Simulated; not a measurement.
# B2Pt6Na2, PBE: a self-consistent calculation at fixed positions

Program: an electronic-structure code (development build), plane waves with its own PAW datasets. The cell is strained, with displaced atoms. It was generated, and needn't be a real material.

## Input

Lengths are in Å, energies in eV and positions fractional. Keys for the starting density, mixing and convergence are left out.

```yaml
crystal:
  lattice:
    - [2.946771, 4.918739, 0.106409]
    - [-2.825263, 4.848587, 0.079062]
    - [0.027134, 0.106252, 5.447477]
  atoms:
    - { symbol: B, position: [0.309378, 0.323011, 0.528451] }
    - { symbol: B, position: [0.649665, 0.65147, 0.495213] }
    - { symbol: Pt, position: [0.496195, 0.489817, 0.235237] }
    - { symbol: Pt, position: [0.457565, 0.01554, 0.257349] }
    - { symbol: Pt, position: [0.040223, 0.475164, 0.270096] }
    - { symbol: Pt, position: [0.077717, 0.433676, 0.781357] }
    - { symbol: Pt, position: [0.483445, 0.032204, 0.753481] }
    - { symbol: Pt, position: [0.505301, 0.517812, 0.759742] }
    - { symbol: Na, position: [0.04731, 0.966716, 0.985292] }
    - { symbol: Na, position: [0.004537, 0.015199, 0.524518] }
kpoints:
  mp_grid: { grid: [4, 4, 4], shift: [0.5, 0.5, 0.5] }
magnetization:
  spin_polarized: false
scf:
  occupations: { method: fermi_dirac }
  lower_state_search: "off"
hamiltonian:
  pseudopotentials: { kind: paw }
  xc: pbe
basis:
  ecutwfc: 420
```

## Result

- Free energy: -78422.8251 eV per cell, -7842.2825 eV per atom (its zero depends on the PAW datasets)
- Energy extrapolated to zero smearing: -78422.7564 eV per cell
- Valence electrons: 132
- k-points at the start of the run: 32
- Spin: not polarised

Electrons near each atom are the smooth valence density's integral over a sphere (radii in Å: B 1.15, Pt 1.40, Na 1.40). The spheres may overlap, only waves up to 11 Å⁻¹ are summed, and the values aren't ionic charges.

| Atom | Electrons |
|---|---|
| B 1 | 4.35 |
| B 2 | 3.18 |
| Pt 3 | 17.12 |
| Pt 4 | 17.19 |
| Pt 5 | 17.27 |
| Pt 6 | 17.53 |
| Pt 7 | 17.45 |
| Pt 8 | 17.25 |
| Na 9 | 8.44 |
| Na 10 | 8.39 |

Long-wave Fourier components of the smooth valence density, as its integral over the cell times exp(-iG·r), in electrons:

| h k l | d, Å | Re | Im |
|---|---|---|---|
| 0 0 1 | 5.444 | -1.53 | 2.15 |
| 1 0 0 | 5.021 | -18.1 | -18.8 |
| 0 1 0 | 4.915 | -15.2 | -11.3 |
| 1 1 0 | 4.880 | -15.9 | -1.54 |
| 1 0 1 | 3.743 | 0.96 | -2.31 |
| 1 1 1 | 3.705 | 3.03 | 2.22 |
| 0 1 1 | 3.670 | 1.31 | 4.09 |
| 1 0 -1 | 3.641 | -0.14 | -2.33 |
| 0 1 -1 | 3.627 | -3.66 | -0.90 |
| 1 1 -1 | 3.567 | 3.33 | -0.74 |
| 1 -1 0 | 2.885 | -0.33 | 3.34 |
| 2 1 0 | 2.864 | -4.64 | 11.7 |
| 1 2 0 | 2.805 | -5.17 | 7.54 |
| 0 0 2 | 2.722 | -43.0 | 5.79 |

This state isn't known to be the ground state.
